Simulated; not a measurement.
# KCaC2O6, r2SCAN: a self-consistent calculation at fixed positions

Program: an electronic-structure code (development build), plane waves with its own PAW datasets. The cell is a crystal's, with a point defect. It was generated, and needn't be a real material.

## Input

Lengths are in Å, energies in eV and positions fractional. Keys for the starting density, mixing and convergence are left out.

```yaml
crystal:
  lattice:
    - [5.461784, 0.029032, -0.056377]
    - [-2.70575, 4.644259, 0.078738]
    - [-2.785862, 1.603996, 6.02056]
  atoms:
    - { symbol: K, position: [0.800595, 0.19943, 0.376237] }
    - { symbol: Ca, position: [0.992415, 0.990357, 0.998247] }
    - { symbol: C, position: [0.599146, 0.417662, 0.774061] }
    - { symbol: C, position: [0.417382, 0.593298, 0.240183] }
    - { symbol: O, position: [0.727884, 0.271968, 0.76198] }
    - { symbol: O, position: [0.704934, 0.664827, 0.76034] }
    - { symbol: O, position: [0.287784, 0.276926, 0.746106] }
    - { symbol: O, position: [0.278769, 0.734515, 0.236553] }
    - { symbol: O, position: [0.690796, 0.713866, 0.245789] }
    - { symbol: O, position: [0.274083, 0.314552, 0.236199] }
kpoints:
  mp_grid: { grid: [4, 4, 3], shift: [0.0, 0.0, 0.5] }
magnetization:
  spin_polarized: false
scf:
  occupations: { method: fermi_dirac }
  lower_state_search: "off"
hamiltonian:
  pseudopotentials: { kind: paw }
  xc: r2scan
basis:
  ecutwfc: 500
```

## Result

- Free energy: -7281.3264 eV per cell, -728.1326 eV per atom (its zero depends on the PAW datasets)
- Energy extrapolated to zero smearing: -7281.2392 eV per cell
- Valence electrons: 63
- k-points at the start of the run: 26
- Spin: not polarised

Electrons near each atom are the smooth valence density's integral over a sphere (radii in Å: K 1.40, Ca 1.40, C 1.06, O 0.95). The spheres may overlap, only waves up to 11 Å⁻¹ are summed, and the values aren't ionic charges.

| Atom | Electrons |
|---|---|
| K 1 | 7.84 |
| Ca 2 | 8.52 |
| C 3 | 6.03 |
| C 4 | 5.80 |
| O 5 | 5.85 |
| O 6 | 6.19 |
| O 7 | 5.70 |
| O 8 | 5.94 |
| O 9 | 5.95 |
| O 10 | 5.91 |

Long-wave Fourier components of the smooth valence density, as its integral over the cell times exp(-iG·r), in electrons:

| h k l | d, Å | Re | Im |
|---|---|---|---|
| 0 0 1 | 5.973 | 5.23 | -5.17 |
| 1 0 0 | 4.569 | -2.47 | 6.48 |
| 1 -1 -1 | 4.569 | -3.11 | -6.78 |
| 0 1 0 | 4.484 | -3.51 | -6.04 |
| 1 0 -1 | 4.198 | 13.8 | -2.83 |
| 0 1 1 | 4.170 | 14.4 | 2.91 |
| 1 -1 0 | 4.105 | 14.4 | 4.05 |
| 1 -1 -2 | 3.287 | -3.67 | 4.28 |
| 1 0 1 | 3.242 | -4.02 | -3.95 |
| 0 1 -1 | 3.194 | -4.76 | 5.70 |
| 0 0 2 | 2.987 | -24.8 | 4.82 |
| 0 1 2 | 2.871 | 20.5 | 1.73 |
| 1 0 -2 | 2.867 | 22.1 | -1.17 |
| 1 -1 1 | 2.808 | 18.9 | 0.58 |

This state isn't known to be the ground state.
